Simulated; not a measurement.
# Ta5As4P, PBE: a self-consistent calculation at fixed positions

Program: an electronic-structure code (development build), plane waves with its own PAW datasets. The cell is a crystal's, with a point defect. It was generated, and needn't be a real material.

## Input

Lengths are in Å, energies in eV and positions fractional. Keys for the starting density, mixing and convergence are left out.

```yaml
crystal:
  lattice:
    - [-0.004253, -0.014329, 3.444715]
    - [4.898391, -4.913333, 1.73675]
    - [4.880987, 4.891677, -1.748899]
  atoms:
    - { symbol: Ta, position: [0.908504, 0.00515, 0.986538] }
    - { symbol: As, position: [0.254513, 0.783508, 0.327777] }
    - { symbol: As, position: [0.08337, 0.687686, 0.77579] }
    - { symbol: As, position: [0.8076, 0.229377, 0.68548] }
    - { symbol: As, position: [0.903145, 0.304824, 0.250901] }
    - { symbol: Ta, position: [0.394885, 0.933361, 0.667994] }
    - { symbol: Ta, position: [0.222066, 0.338763, 0.950476] }
    - { symbol: Ta, position: [0.672173, 0.047012, 0.306436] }
    - { symbol: Ta, position: [0.724515, 0.675219, 0.075132] }
    - { symbol: P, position: [0.642701, 0.462588, 0.441674] }
kpoints:
  mp_grid: { grid: [6, 3, 3], shift: [0.0, 0.0, 0.5] }
magnetization:
  spin_polarized: true
scf:
  occupations: { method: fermi_dirac }
hamiltonian:
  pseudopotentials: { kind: paw }
  xc: pbe
total_charge: 1
basis:
  ecutwfc: 420
```

## Result

- Free energy: -69855.9979 eV per cell, -6985.5998 eV per atom (its zero depends on the PAW datasets)
- Energy extrapolated to zero smearing: -69855.9132 eV per cell
- Valence electrons: 129
- k-points at the start of the run: 28
- Spin: collinear, with every site's spin moment under 0.01 μB

Electrons near each atom are the smooth valence density's integral over a sphere (radii in Å: Ta 1.40, As 1.40, P 1.39). The spheres may overlap, only waves up to 11 Å⁻¹ are summed, and the values aren't ionic charges.

| Atom | Electrons |
|---|---|
| Ta 1 | 11.59 |
| As 2 | 14.75 |
| As 3 | 14.43 |
| As 4 | 14.62 |
| As 5 | 15.04 |
| Ta 6 | 11.43 |
| Ta 7 | 11.41 |
| Ta 8 | 11.66 |
| Ta 9 | 11.34 |
| P 10 | 4.99 |

Long-wave Fourier components of the smooth valence density, as its integral over the cell times exp(-iG·r), in electrons:

| h k l | d, Å | Re | Im |
|---|---|---|---|
| 0 1 0 | 6.934 | 12.1 | 0.08 |
| 0 0 1 | 6.904 | 8.99 | -2.61 |
| 0 1 -1 | 4.895 | -5.40 | 0.34 |
| 0 1 1 | 4.890 | -7.17 | 0.43 |
| 0 2 0 | 3.467 | -23.4 | 3.60 |
| 0 0 2 | 3.452 | -24.7 | 4.26 |
| 1 1 -1 | 3.258 | -1.75 | 10.5 |
| 1 0 -1 | 3.252 | 3.12 | -1.98 |
| 1 1 0 | 3.246 | 15.2 | -2.95 |
| 1 0 0 | 3.241 | 17.1 | 7.54 |
| 0 2 -1 | 3.100 | -6.03 | -3.05 |
| 0 2 1 | 3.097 | 9.67 | -4.22 |
| 0 1 -2 | 3.091 | 3.80 | 1.72 |
| 0 1 2 | 3.089 | -8.79 | -0.73 |

This state isn't known to be the ground state.
